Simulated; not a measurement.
# V2F4, PBE0: a self-consistent calculation at fixed positions

Program: an electronic-structure code (development build), plane waves with its own PAW datasets. The cell is a known structure type with other elements put in, at an estimated volume. It was generated, and needn't be a real material.

## Input

Lengths are in Å, energies in eV and positions fractional. Keys for the starting density, mixing and convergence are left out.

```yaml
crystal:
  lattice:
    - [4.87540171, 0.0, 0.0]
    - [0.0, 4.87540171, 0.0]
    - [0.0, 0.0, 3.30395471]
  atoms:
    - { symbol: V, position: [0.0, 0.0, 0.0], spin: 2.0 }
    - { symbol: V, position: [0.5, 0.5, 0.5], spin: 2.0 }
    - { symbol: F, position: [0.30341, 0.30341, 0.0] }
    - { symbol: F, position: [0.19659, 0.80341, 0.5] }
    - { symbol: F, position: [0.69659, 0.69659, 0.0] }
    - { symbol: F, position: [0.80341, 0.19659, 0.5] }
kpoints:
  mp_grid: { grid: [2, 2, 3], shift: [0, 0, 0] }
magnetization:
  spin_polarized: true
scf:
  occupations: { method: fermi_dirac, width: 0.0236 }
  lower_state_search: full
hamiltonian:
  pseudopotentials: { kind: paw }
  xc: pbe0
basis:
  ecutwfc: 420
```

## Result

The hybrid ran on the mesh above. Its free energy and density were then corrected to a 4×4×5 mesh, by adding the change that a PBE run showed between the two meshes.

- Free energy: -9063.0419 eV per cell, -1510.5070 eV per atom (its zero depends on the PAW datasets)
- Valence electrons: 54
- Spin: collinear
- Total spin moment of the cell: about 0.0 μB

Electrons near each atom are the smooth valence density's integral over a sphere (radii in Å: V 1.40, F 0.96). The spheres may overlap, only waves up to 11 Å⁻¹ are summed, and the values aren't ionic charges. The spin moments are the program's own, from other spheres that don't overlap.

| Atom | Electrons | Spin moment, μB |
|---|---|---|
| V 1 | 12.05 | -2.30 |
| V 2 | 12.05 | 2.30 |
| F 3 | 6.77 | 0.00 |
| F 4 | 6.77 | 0.00 |
| F 5 | 6.77 | 0.00 |
| F 6 | 6.77 | 0.00 |

Long-wave Fourier components of the smooth valence density, as its integral over the cell times exp(-iG·r), in electrons:

| h k l | d, Å | Re | Im |
|---|---|---|---|
| 1 1 0 | 3.447 | 20.7 | 0.00 |
| 1 -1 0 | 3.447 | 20.7 | 0.00 |
| 0 1 1 | 2.735 | 8.83 | 0.00 |
| 0 1 -1 | 2.735 | 8.83 | 0.00 |
| 1 0 1 | 2.735 | 8.83 | 0.00 |
| 1 0 -1 | 2.735 | 8.83 | 0.00 |
| 0 2 0 | 2.438 | -0.73 | 0.00 |
| 2 0 0 | 2.438 | -0.73 | 0.00 |
| 1 1 1 | 2.385 | -16.9 | 0.00 |
| 1 1 -1 | 2.385 | -16.9 | 0.00 |
| 1 -1 1 | 2.385 | 16.9 | 0.00 |
| 1 -1 -1 | 2.385 | 16.9 | 0.00 |
| 1 2 0 | 2.180 | 10.3 | 0.00 |
| 1 -2 0 | 2.180 | -10.3 | 0.00 |

This state isn't known to be the ground state. A hybrid can settle in a wrong state on a partly filled d or f shell, so these values are doubtful.
